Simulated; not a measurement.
# Cu4Sb4S8, a composed functional: a self-consistent calculation at fixed positions

Program: an electronic-structure code (development build), plane waves with its own PAW datasets. The cell is a slab in vacuum. It was generated, and needn't be a real material.

## Input

Lengths are in Å, energies in eV and positions fractional. Keys for the starting density, mixing and convergence are left out.

```yaml
crystal:
  lattice:
    - [3.833961, 0.0, 0.0]
    - [0.299814, -6.240732, 0.0]
    - [0.0, 0.0, 29.54895087]
  atoms:
    - { symbol: Cu, position: [0.985984, 0.711897, 0.58716975] }
    - { symbol: Cu, position: [0.260015, 0.800513, 0.33999022] }
    - { symbol: Cu, position: [0.138838, 0.192758, 0.65856085] }
    - { symbol: Cu, position: [0.399436, 0.238711, 0.40718414] }
    - { symbol: Sb, position: [0.498133, 0.222509, 0.52440967] }
    - { symbol: Sb, position: [0.822732, 0.226122, 0.28765827] }
    - { symbol: Sb, position: [0.633872, 0.718567, 0.71234173] }
    - { symbol: Sb, position: [0.873033, 0.764645, 0.474816] }
    - { symbol: S, position: [0.507894, 0.652037, 0.54822182] }
    - { symbol: S, position: [0.792728, 0.832073, 0.31158919] }
    - { symbol: S, position: [0.651278, 0.074248, 0.69251097] }
    - { symbol: S, position: [0.887371, 0.365238, 0.44685019] }
    - { symbol: S, position: [0.967376, 0.097338, 0.58340144] }
    - { symbol: S, position: [0.267552, 0.351255, 0.34107737] }
    - { symbol: S, position: [0.997598, 0.556264, 0.65332911] }
    - { symbol: S, position: [0.371202, 0.867418, 0.4090964] }
kpoints:
  mp_grid: { grid: [5, 3, 1], shift: [0.5, 0.5, 0.0] }
magnetization:
  spin_polarized: false
scf:
  occupations: { method: fermi_dirac }
  lower_state_search: "off"
hamiltonian:
  pseudopotentials: { kind: paw }
  xc: { exchange: rpw86, correlation: pbe }
efield:
  axis: 3
  dipole_correction: true
basis:
  ecutwfc: 420
```

## Result

- Free energy: -60085.9132 eV per cell, -3755.3696 eV per atom (its zero depends on the PAW datasets)
- Energy extrapolated to zero smearing: -60085.8486 eV per cell
- Valence electrons: 184
- k-points at the start of the run: 8
- Spin: not polarised

Electrons near each atom are the smooth valence density's integral over a sphere (radii in Å: Cu 1.40, Sb 1.40, S 1.32). The spheres may overlap, only waves up to 11 Å⁻¹ are summed, and the values aren't ionic charges.

| Atom | Electrons |
|---|---|
| Cu 1 | 18.84 |
| Cu 2 | 19.16 |
| Cu 3 | 18.66 |
| Cu 4 | 18.77 |
| Sb 5 | 12.86 |
| Sb 6 | 12.94 |
| Sb 7 | 13.07 |
| Sb 8 | 12.88 |
| S 9 | 5.38 |
| S 10 | 5.61 |
| S 11 | 5.46 |
| S 12 | 5.31 |
| S 13 | 5.29 |
| S 14 | 5.39 |
| S 15 | 5.42 |
| S 16 | 5.39 |

Long-wave Fourier components of the smooth valence density, as its integral over the cell times exp(-iG·r), in electrons:

| h k l | d, Å | Re | Im |
|---|---|---|---|
| 0 0 1 | 29.549 | -121 | -1.20 |
| 0 0 2 | 14.774 | 3.80 | 1.17 |
| 0 0 3 | 9.850 | 49.7 | 0.47 |
| 0 0 4 | 7.387 | -18.7 | -2.73 |
| 0 1 0 | 6.241 | 12.2 | 0.86 |
| 0 1 1 | 6.106 | -14.4 | -6.15 |
| 0 1 -1 | 6.106 | 2.89 | 4.73 |
| 0 0 5 | 5.910 | -20.2 | 3.96 |
| 0 1 2 | 5.749 | -1.90 | 6.25 |
| 0 1 -2 | 5.749 | -10.6 | -4.61 |
| 0 1 3 | 5.272 | 7.02 | -3.81 |
| 0 1 -3 | 5.272 | 14.2 | 0.15 |
| 0 0 6 | 4.925 | 12.3 | -3.46 |
| 0 1 4 | 4.767 | 18.0 | 3.28 |

This state isn't known to be the ground state.
